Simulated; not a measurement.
# Ti4Ge4Sm4, PBE +U: a self-consistent calculation at fixed positions

Program: an electronic-structure code (development build), plane waves with its own PAW datasets. The cell matches entry 1521590 of the Crystallography Open Database, at 0.963 times its volume per atom.

## Input

Lengths are in Å, energies in eV and positions fractional. Keys for the starting density, mixing and convergence are left out.

```yaml
crystal:
  lattice:
    - [0.0, 0.0, 15.30681357]
    - [4.02764112, 0.0, 0.0]
    - [0.0, 4.02764112, 0.0]
  atoms:
    - { symbol: Ti, position: [0.0, 0.0, 0.5], spin: 1.0 }
    - { symbol: Ti, position: [0.5, 0.5, 0.0], spin: 1.0 }
    - { symbol: Ti, position: [0.0, 0.5, 0.0], spin: 1.0 }
    - { symbol: Ti, position: [0.5, 0.0, 0.5], spin: 1.0 }
    - { symbol: Ge, position: [0.134, 0.0, 0.0] }
    - { symbol: Ge, position: [0.634, 0.5, 0.5] }
    - { symbol: Ge, position: [0.366, 0.5, 0.5] }
    - { symbol: Ge, position: [0.866, 0.0, 0.0] }
    - { symbol: Sm, position: [0.323, 0.0, 0.0], spin: 5.0 }
    - { symbol: Sm, position: [0.823, 0.5, 0.5], spin: 5.0 }
    - { symbol: Sm, position: [0.177, 0.5, 0.5], spin: 5.0 }
    - { symbol: Sm, position: [0.677, 0.0, 0.0], spin: 5.0 }
kpoints:
  mp_grid: { grid: [2, 5, 5], shift: [0.0, 0.5, 0.5] }
magnetization:
  spin_polarized: true
scf:
  occupations: { method: fermi_dirac }
hamiltonian:
  pseudopotentials: { kind: paw }
  xc: pbe
  hubbard:
    projectors: all-electron-ortho-atomic
    sites:
      - { species: Sm, l: f, u: 5.88, j: 0.53 }
      - { species: Ti, l: d, u: 5.08, j: 0.57 }
basis:
  ecutwfc: 420
```

## Result

- Free energy: -60145.4768 eV per cell, -5012.1231 eV per atom (its zero depends on the PAW datasets)
- Energy extrapolated to zero smearing: -60145.3921 eV per cell
- Valence electrons: 168
- k-points at the start of the run: 26 (the crystal's symmetry wasn't imposed)
- Spin: collinear
- Total spin moment of the cell: about 28.5 μB

Electrons near each atom are the smooth valence density's integral over a sphere (radii in Å: Ti 1.40, Ge 1.40, Sm 1.40). The spheres may overlap, only waves up to 11 Å⁻¹ are summed, and the values aren't ionic charges. The spin moments are the program's own, from other spheres that don't overlap.

| Atom | Electrons | Spin moment, μB |
|---|---|---|
| Ti 1 | 10.80 | 1.38 |
| Ti 2 | 10.80 | 1.38 |
| Ti 3 | 10.80 | 1.42 |
| Ti 4 | 10.80 | 1.42 |
| Ge 5 | 13.24 | -0.10 |
| Ge 6 | 13.24 | -0.10 |
| Ge 7 | 13.24 | -0.10 |
| Ge 8 | 13.24 | -0.10 |
| Sm 9 | 13.71 | 5.18 |
| Sm 10 | 13.71 | 5.18 |
| Sm 11 | 13.71 | 5.18 |
| Sm 12 | 13.71 | 5.18 |

Long-wave Fourier components of the smooth valence density, as its integral over the cell times exp(-iG·r), in electrons:

| h k l | d, Å | Re | Im |
|---|---|---|---|
| 2 0 0 | 7.653 | 3.10 | 0.00 |
| 1 0 1 | 3.895 | 10.6 | 0.00 |
| 1 0 -1 | 3.895 | 10.6 | 0.00 |
| 1 1 0 | 3.895 | 10.6 | 0.00 |
| 1 -1 0 | 3.895 | 10.5 | 0.00 |
| 4 0 0 | 3.827 | -19.8 | 0.00 |
| 3 0 1 | 3.161 | 2.50 | 0.00 |
| 3 0 -1 | 3.161 | 2.50 | 0.00 |
| 3 1 0 | 3.161 | 2.46 | 0.00 |
| 3 -1 0 | 3.161 | 2.42 | 0.00 |
| 0 1 1 | 2.848 | 42.4 | 0.00 |
| 0 1 -1 | 2.848 | 42.4 | 0.00 |
| 1 1 1 | 2.800 | 0.04 | 0.00 |
| 1 1 -1 | 2.800 | -0.04 | 0.00 |

This state isn't known to be the ground state. An open f shell has many self-consistent states, and a run often ends in a higher one.
